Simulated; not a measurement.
# KCrF5BrCs2, RPBE: a self-consistent calculation at fixed positions

Program: an electronic-structure code (development build), plane waves with its own PAW datasets. The cell is a crystal's, with a point defect. It was generated, and needn't be a real material.

## Input

Lengths are in Å, energies in eV and positions fractional. Keys for the starting density, mixing and convergence are left out.

```yaml
crystal:
  lattice:
    - [-0.152511, 4.620488, 4.898238]
    - [4.585525, -0.145569, 4.891295]
    - [4.583744, 4.611764, -0.143787]
  atoms:
    - { symbol: K, position: [0.513426, 0.483725, 0.511892] }
    - { symbol: Cr, position: [0.000735, 0.006948, 0.980068], spin: 3.0 }
    - { symbol: F, position: [0.786332, 0.23484, 0.200165] }
    - { symbol: F, position: [0.223268, 0.800559, 0.192262] }
    - { symbol: F, position: [0.220322, 0.775938, 0.78668] }
    - { symbol: F, position: [0.787776, 0.22262, 0.784453] }
    - { symbol: F, position: [0.208826, 0.223661, 0.790942] }
    - { symbol: Br, position: [0.781294, 0.778339, 0.23961] }
    - { symbol: Cs, position: [0.240821, 0.249813, 0.262063] }
    - { symbol: Cs, position: [0.758637, 0.732568, 0.749972] }
kpoints:
  mp_grid: { grid: [3, 3, 3], shift: [0.0, 0.5, 0.5] }
magnetization:
  spin_polarized: true
scf:
  occupations: { method: fermi_dirac }
hamiltonian:
  pseudopotentials: { kind: paw }
  xc: rpbe
total_charge: 2
basis:
  ecutwfc: 420
```

## Result

- Free energy: -23144.1874 eV per cell, -2314.4187 eV per atom (its zero depends on the PAW datasets)
- Energy extrapolated to zero smearing: -23144.0968 eV per cell
- Valence electrons: 81
- k-points at the start of the run: 14
- Spin: collinear
- Total spin moment of the cell: about 1.0 μB

Electrons near each atom are the smooth valence density's integral over a sphere (radii in Å: K 1.40, Cr 1.40, F 0.96, Br 1.40, Cs 1.40). The spheres may overlap, only waves up to 11 Å⁻¹ are summed, and the values aren't ionic charges. The spin moments are the program's own, from other spheres that don't overlap.

| Atom | Electrons | Spin moment, μB |
|---|---|---|
| K 1 | 7.84 | 0.00 |
| Cr 2 | 13.38 | 1.30 |
| F 3 | 6.59 | -0.04 |
| F 4 | 6.58 | -0.04 |
| F 5 | 6.60 | -0.02 |
| F 6 | 6.62 | -0.01 |
| F 7 | 6.57 | -0.08 |
| Br 8 | 6.06 | -0.17 |
| Cs 9 | 6.65 | -0.01 |
| Cs 10 | 6.66 | -0.02 |

Long-wave Fourier components of the smooth valence density, as its integral over the cell times exp(-iG·r), in electrons:

| h k l | d, Å | Re | Im |
|---|---|---|---|
| 1 0 0 | 5.571 | 13.4 | -0.80 |
| 0 1 0 | 5.559 | 10.8 | -2.89 |
| 0 0 1 | 5.546 | 13.4 | 3.47 |
| 1 1 1 | 5.333 | 13.4 | -0.44 |
| 1 1 0 | 4.963 | 22.0 | -3.96 |
| 1 0 1 | 4.686 | 19.4 | -0.13 |
| 0 1 1 | 4.657 | 19.0 | -0.31 |
| 0 1 -1 | 3.458 | 15.8 | -0.80 |
| 1 0 -1 | 3.452 | 15.8 | -3.51 |
| 1 -1 0 | 3.360 | 10.3 | -1.12 |
| 2 1 1 | 3.359 | 15.5 | -0.29 |
| 1 2 1 | 3.343 | 14.5 | 0.15 |
| 1 1 2 | 3.249 | 10.6 | -0.90 |
| 1 1 -1 | 3.001 | 6.62 | -1.17 |

This state isn't known to be the ground state.
